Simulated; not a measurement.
# NOC4H11, r2SCAN: a self-consistent calculation at fixed positions

Program: an electronic-structure code (development build), plane waves with its own PAW datasets. The system is an isolated atom, molecule or cluster in a periodic box.

## Input

Lengths are in Å, energies in eV and positions fractional. Keys for the starting density, mixing and convergence are left out.

```yaml
crystal:
  lattice:
    - [14.340562, 0.0, 0.0]
    - [0.0, 11.657946, 0.0]
    - [0.0, 0.0, 12.751308]
  atoms:
    - { symbol: "N", position: [0.514905874, 0.573947084, 0.504853427] }
    - { symbol: O, position: [0.571360174, 0.56755461, 0.593836479] }
    - { symbol: C, position: [0.447154301, 0.478279476, 0.539963253] }
    - { symbol: C, position: [0.364537338, 0.491773829, 0.453219552] }
    - { symbol: C, position: [0.569905827, 0.545827613, 0.417151499] }
    - { symbol: C, position: [0.631225608, 0.438497167, 0.428549053] }
    - { symbol: H, position: [0.550502886, 0.600141978, 0.654901332] }
    - { symbol: H, position: [0.420484614, 0.488591147, 0.613053039] }
    - { symbol: H, position: [0.473173178, 0.398366924, 0.521202752] }
    - { symbol: H, position: [0.349969091, 0.577274432, 0.445791762] }
    - { symbol: H, position: [0.386889191, 0.463149816, 0.378295192] }
    - { symbol: H, position: [0.306854045, 0.456297155, 0.487543433] }
    - { symbol: H, position: [0.616905648, 0.622535609, 0.389073442] }
    - { symbol: H, position: [0.517195523, 0.533638704, 0.345098668] }
    - { symbol: H, position: [0.615911669, 0.388436291, 0.496595504] }
    - { symbol: H, position: [0.598279482, 0.377464391, 0.364141917] }
    - { symbol: H, position: [0.693145955, 0.467495174, 0.410686905] }
kpoints:
  mp_grid: { grid: [1, 1, 1], shift: [0.0, 0.0, 0.0] }
magnetization:
  spin_polarized: false
scf:
  occupations: { method: fermi_dirac }
  lower_state_search: "off"
hamiltonian:
  pseudopotentials: { kind: paw }
  xc: r2scan
basis:
  ecutwfc: 500
```

## Result

- Free energy: -2132.9678 eV per cell, -125.4687 eV per atom (its zero depends on the PAW datasets)
- Energy extrapolated to zero smearing: -2132.9678 eV per cell
- Valence electrons: 38
- k-points at the start of the run: 1
- Spin: not polarised

Electrons near each atom are the smooth valence density's integral over a sphere (radii in Å: N 1.02, O 0.95, C 1.06, H 0.66). The spheres may overlap, only waves up to 11 Å⁻¹ are summed, and the values aren't ionic charges.

| Atom | Electrons |
|---|---|
| N 1 | 5.55 |
| O 2 | 6.07 |
| C 3 | 4.64 |
| C 4 | 4.72 |
| C 5 | 4.66 |
| C 6 | 4.70 |
| H 7 | 1.19 |
| H 8 | 0.98 |
| H 9 | 0.97 |
| H 10 | 0.97 |
| H 11 | 0.92 |
| H 12 | 0.97 |
| H 13 | 0.80 |
| H 14 | 0.78 |
| H 15 | 0.90 |
| H 16 | 0.78 |
| H 17 | 1.03 |

Long-wave Fourier components of the smooth valence density, as its integral over the cell times exp(-iG·r), in electrons:

| h k l | d, Å | Re | Im |
|---|---|---|---|
| 1 0 0 | 14.341 | -30.6 | 3.63 |
| 0 0 1 | 12.751 | -32.8 | -2.58 |
| 0 1 0 | 11.658 | -33.9 | 2.82 |
| 1 0 1 | 9.529 | 27.1 | -1.51 |
| 1 0 -1 | 9.529 | 25.7 | -3.42 |
| 1 1 0 | 9.046 | 26.5 | -5.87 |
| 1 -1 0 | 9.046 | 28.0 | 0.64 |
| 0 1 1 | 8.604 | 27.6 | -0.01 |
| 0 1 -1 | 8.604 | 31.1 | -4.55 |
| 1 1 1 | 7.378 | -22.1 | 2.48 |
| 1 1 -1 | 7.378 | -23.8 | 6.27 |
| 1 -1 1 | 7.378 | -26.0 | -0.75 |
| 1 -1 -1 | 7.378 | -22.2 | -1.27 |
| 2 0 0 | 7.170 | 14.4 | -6.50 |

This state isn't known to be the ground state.
